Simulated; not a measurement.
# Si8Mo4, PBE: a self-consistent calculation at fixed positions

Program: an electronic-structure code (development build), plane waves with its own PAW datasets. The cell is a known structure type with other elements put in, then strained and with its atoms displaced. It was generated, and needn't be a real material.

## Input

Lengths are in Å, energies in eV and positions fractional. Keys for the starting density, mixing and convergence are left out.

```yaml
crystal:
  lattice:
    - [5.943096, -0.05256, -0.000487]
    - [-0.028596, 3.288008, -0.020711]
    - [-0.000658, -0.051505, 8.140345]
  atoms:
    - { symbol: Si, position: [0.86244, 0.256723, 0.045052] }
    - { symbol: Si, position: [0.637066, 0.726058, 0.54456] }
    - { symbol: Si, position: [0.366015, 0.260613, 0.450544] }
    - { symbol: Si, position: [0.129254, 0.758834, 0.962565] }
    - { symbol: Mo, position: [0.253242, 0.246665, 0.169947] }
    - { symbol: Mo, position: [0.246428, 0.742153, 0.669259] }
    - { symbol: Mo, position: [0.746085, 0.241916, 0.330218] }
    - { symbol: Mo, position: [0.747829, 0.739283, 0.826277] }
    - { symbol: Si, position: [0.928099, 0.248214, 0.634426] }
    - { symbol: Si, position: [0.568388, 0.737596, 0.124757] }
    - { symbol: Si, position: [0.431136, 0.248833, 0.863553] }
    - { symbol: Si, position: [0.055797, 0.746827, 0.359387] }
kpoints:
  mp_grid: { grid: [3, 6, 3], shift: [0.0, 0.0, 0.5] }
magnetization:
  spin_polarized: false
scf:
  occupations: { method: fermi_dirac }
  lower_state_search: "off"
hamiltonian:
  pseudopotentials: { kind: paw }
  xc: pbe
basis:
  ecutwfc: 420
```

## Result

- Free energy: -24915.0868 eV per cell, -2076.2572 eV per atom (its zero depends on the PAW datasets)
- Energy extrapolated to zero smearing: -24915.0642 eV per cell
- Valence electrons: 88
- k-points at the start of the run: 28
- Spin: not polarised

Electrons near each atom are the smooth valence density's integral over a sphere (radii in Å: Si 1.40, Mo 1.40). The spheres may overlap, only waves up to 11 Å⁻¹ are summed, and the values aren't ionic charges.

| Atom | Electrons |
|---|---|
| Si 1 | 4.13 |
| Si 2 | 4.17 |
| Si 3 | 4.10 |
| Si 4 | 4.11 |
| Mo 5 | 13.25 |
| Mo 6 | 13.14 |
| Mo 7 | 13.26 |
| Mo 8 | 13.24 |
| Si 9 | 3.89 |
| Si 10 | 3.87 |
| Si 11 | 3.84 |
| Si 12 | 3.83 |

Long-wave Fourier components of the smooth valence density, as its integral over the cell times exp(-iG·r), in electrons:

| h k l | d, Å | Re | Im |
|---|---|---|---|
| 0 0 1 | 8.140 | -0.06 | -0.04 |
| 1 0 0 | 5.942 | -0.32 | 0.39 |
| 1 0 -1 | 4.800 | 0.41 | -0.60 |
| 1 0 1 | 4.799 | -0.08 | -0.03 |
| 0 0 2 | 4.070 | -15.8 | -0.40 |
| 1 0 -2 | 3.358 | 24.6 | 0.11 |
| 1 0 2 | 3.357 | -24.5 | -0.59 |
| 0 1 0 | 3.287 | -0.81 | -0.06 |
| 0 1 -1 | 3.062 | 25.8 | 1.15 |
| 0 1 1 | 3.035 | -25.5 | -1.30 |
| 2 0 0 | 2.971 | -28.5 | -0.47 |
| 1 -1 0 | 2.898 | 0.28 | -0.58 |
| 1 1 0 | 2.855 | 0.12 | 0.40 |
| 2 0 -1 | 2.791 | 0.79 | 0.35 |

This state isn't known to be the ground state.
